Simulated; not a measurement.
# Gd6Zn5C3, a composed functional: a self-consistent calculation at fixed positions

Program: an electronic-structure code (development build), plane waves with its own PAW datasets. The cell is a known structure type with other elements put in, at an estimated volume. It was generated, and needn't be a real material.

## Input

Lengths are in Å, energies in eV and positions fractional. Keys for the starting density, mixing and convergence are left out.

```yaml
crystal:
  lattice:
    - [0.0, 3.424484, 0.0]
    - [7.729149, -1.712242, 0.0]
    - [-0.373285, 1.712242, -9.327519]
  atoms:
    - { symbol: Gd, position: [0.68483, 0.82338, 0.45372] }
    - { symbol: Gd, position: [0.31517, 0.17662, 0.54628] }
    - { symbol: Zn, position: [0.6265, 0.3805, 0.1275] }
    - { symbol: Zn, position: [0.3735, 0.6195, 0.8725] }
    - { symbol: Zn, position: [0.255, 0.7492, 0.2392] }
    - { symbol: Zn, position: [0.745, 0.2508, 0.7608] }
    - { symbol: Gd, position: [0.04651, 0.43185, 0.33883] }
    - { symbol: Gd, position: [0.95349, 0.56815, 0.66117] }
    - { symbol: C, position: [0.124, 0.877, 0.629] }
    - { symbol: C, position: [0.876, 0.123, 0.371] }
    - { symbol: C, position: [0.5, 0.5, 0.5] }
    - { symbol: Zn, position: [0.0, 0.0, 0.0] }
    - { symbol: Gd, position: [0.4308, 0.07692, 0.21532] }
    - { symbol: Gd, position: [0.5692, 0.92308, 0.78468] }
kpoints:
  mp_grid: { grid: [6, 3, 2], shift: [0.0, 0.0, 0.0] }
magnetization:
  spin_polarized: false
scf:
  occupations: { method: fermi_dirac }
  lower_state_search: "off"
hamiltonian:
  pseudopotentials: { kind: paw }
  xc: { exchange: b88, correlation: pbe }
basis:
  ecutwfc: 420
```

## Result

- Free energy: -73517.5434 eV per cell, -5251.2531 eV per atom (its zero depends on the PAW datasets)
- Energy extrapolated to zero smearing: -73515.4146 eV per cell
- Valence electrons: 180
- k-points at the start of the run: 20
- Spin: not polarised

Electrons near each atom are the smooth valence density's integral over a sphere (radii in Å: Gd 1.40, Zn 1.40, C 1.06). The spheres may overlap, only waves up to 11 Å⁻¹ are summed, and the values aren't ionic charges.

| Atom | Electrons |
|---|---|
| Gd 1 | 16.21 |
| Gd 2 | 16.21 |
| Zn 3 | 11.30 |
| Zn 4 | 11.30 |
| Zn 5 | 11.38 |
| Zn 6 | 11.38 |
| Gd 7 | 16.32 |
| Gd 8 | 16.32 |
| C 9 | 3.85 |
| C 10 | 3.85 |
| C 11 | 3.79 |
| Zn 12 | 11.34 |
| Gd 13 | 16.41 |
| Gd 14 | 16.41 |

Long-wave Fourier components of the smooth valence density, as its integral over the cell times exp(-iG·r), in electrons:

| h k l | d, Å | Re | Im |
|---|---|---|---|
| 0 0 1 | 9.328 | -23.0 | 0.00 |
| 0 1 0 | 7.723 | 10.1 | 0.00 |
| 0 1 -1 | 6.069 | 17.1 | 0.00 |
| 0 1 1 | 5.835 | -2.11 | 0.00 |
| 0 0 2 | 4.664 | -22.0 | 0.00 |
| 0 1 -2 | 4.065 | 20.5 | 0.00 |
| 0 1 2 | 3.924 | -8.26 | 0.00 |
| 0 2 0 | 3.861 | 10.6 | 0.00 |
| 0 2 -1 | 3.619 | 3.90 | 0.00 |
| 0 2 1 | 3.518 | 24.6 | 0.00 |
| 1 0 0 | 3.296 | -10.8 | 0.00 |
| 1 -1 1 | 3.296 | -10.8 | 0.00 |
| 1 0 1 | 3.286 | -21.7 | 0.00 |
| 1 -1 0 | 3.286 | -21.7 | 0.00 |

This state isn't known to be the ground state.
